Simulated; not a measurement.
# Sr2Se2Cu2F2, a composed functional: a self-consistent calculation at fixed positions

Program: an electronic-structure code (development build), plane waves with its own PAW datasets. The cell is a known structure type with other elements put in, at an estimated volume. It was generated, and needn't be a real material.

## Input

Lengths are in Å, energies in eV and positions fractional. Keys for the starting density, mixing and convergence are left out.

```yaml
crystal:
  lattice:
    - [4.070354, 0.0, 0.0]
    - [0.0, 4.070354, 0.0]
    - [0.0, 0.0, 8.909302]
  atoms:
    - { symbol: Sr, position: [0.25, 0.25, 0.1677] }
    - { symbol: Sr, position: [0.75, 0.75, 0.8323] }
    - { symbol: Se, position: [0.25, 0.25, 0.6648] }
    - { symbol: Se, position: [0.75, 0.75, 0.3352] }
    - { symbol: Cu, position: [0.25, 0.75, 0.0] }
    - { symbol: Cu, position: [0.75, 0.25, 0.0] }
    - { symbol: F, position: [0.25, 0.75, 0.5] }
    - { symbol: F, position: [0.75, 0.25, 0.5] }
kpoints:
  mp_grid: { grid: [3, 3, 1], shift: [0, 0, 0] }
magnetization:
  spin_polarized: false
scf:
  occupations: { method: fermi_dirac, width: 0.0168 }
hamiltonian:
  pseudopotentials: { kind: paw }
  xc:
    exchange: pbe
    correlation: pbe
    exx: { coeff: 0.192, omega: 0.164 }
basis:
  ecutwfc: 420
```

## Result

The hybrid ran on the mesh above. Its free energy and density were then corrected to a 5×5×2 mesh, by adding the change that a PBE run showed between the two meshes.

- Free energy: -32889.9198 eV per cell, -4111.2400 eV per atom (its zero depends on the PAW datasets)
- Valence electrons: 104
- k-points at the start of the run: 3
- Spin: not polarised

Electrons near each atom are the smooth valence density's integral over a sphere (radii in Å: Sr 1.40, Se 1.40, Cu 1.40, F 0.96). The spheres may overlap, only waves up to 11 Å⁻¹ are summed, and the values aren't ionic charges.

| Atom | Electrons |
|---|---|
| Sr 1 | 8.35 |
| Sr 2 | 8.35 |
| Se 3 | 14.60 |
| Se 4 | 14.60 |
| Cu 5 | 18.61 |
| Cu 6 | 18.61 |
| F 7 | 6.60 |
| F 8 | 6.60 |

Long-wave Fourier components of the smooth valence density, as its integral over the cell times exp(-iG·r), in electrons:

| h k l | d, Å | Re | Im |
|---|---|---|---|
| 0 0 1 | 8.909 | 16.3 | 0.00 |
| 0 0 2 | 4.455 | 26.5 | 0.00 |
| 0 1 1 | 3.702 | 11.0 | 0.00 |
| 0 1 -1 | 3.702 | -11.0 | 0.00 |
| 1 0 1 | 3.702 | 11.0 | 0.00 |
| 1 0 -1 | 3.702 | -11.0 | 0.00 |
| 0 1 2 | 3.005 | -26.8 | 0.00 |
| 0 1 -2 | 3.005 | 26.8 | 0.00 |
| 1 0 2 | 3.005 | -26.8 | 0.00 |
| 1 0 -2 | 3.005 | 26.8 | 0.00 |
| 0 0 3 | 2.970 | 30.5 | 0.00 |
| 1 1 0 | 2.878 | 9.77 | 0.00 |
| 1 -1 0 | 2.878 | -9.77 | 0.00 |
| 1 1 1 | 2.739 | 23.6 | 0.00 |

This state isn't known to be the ground state.
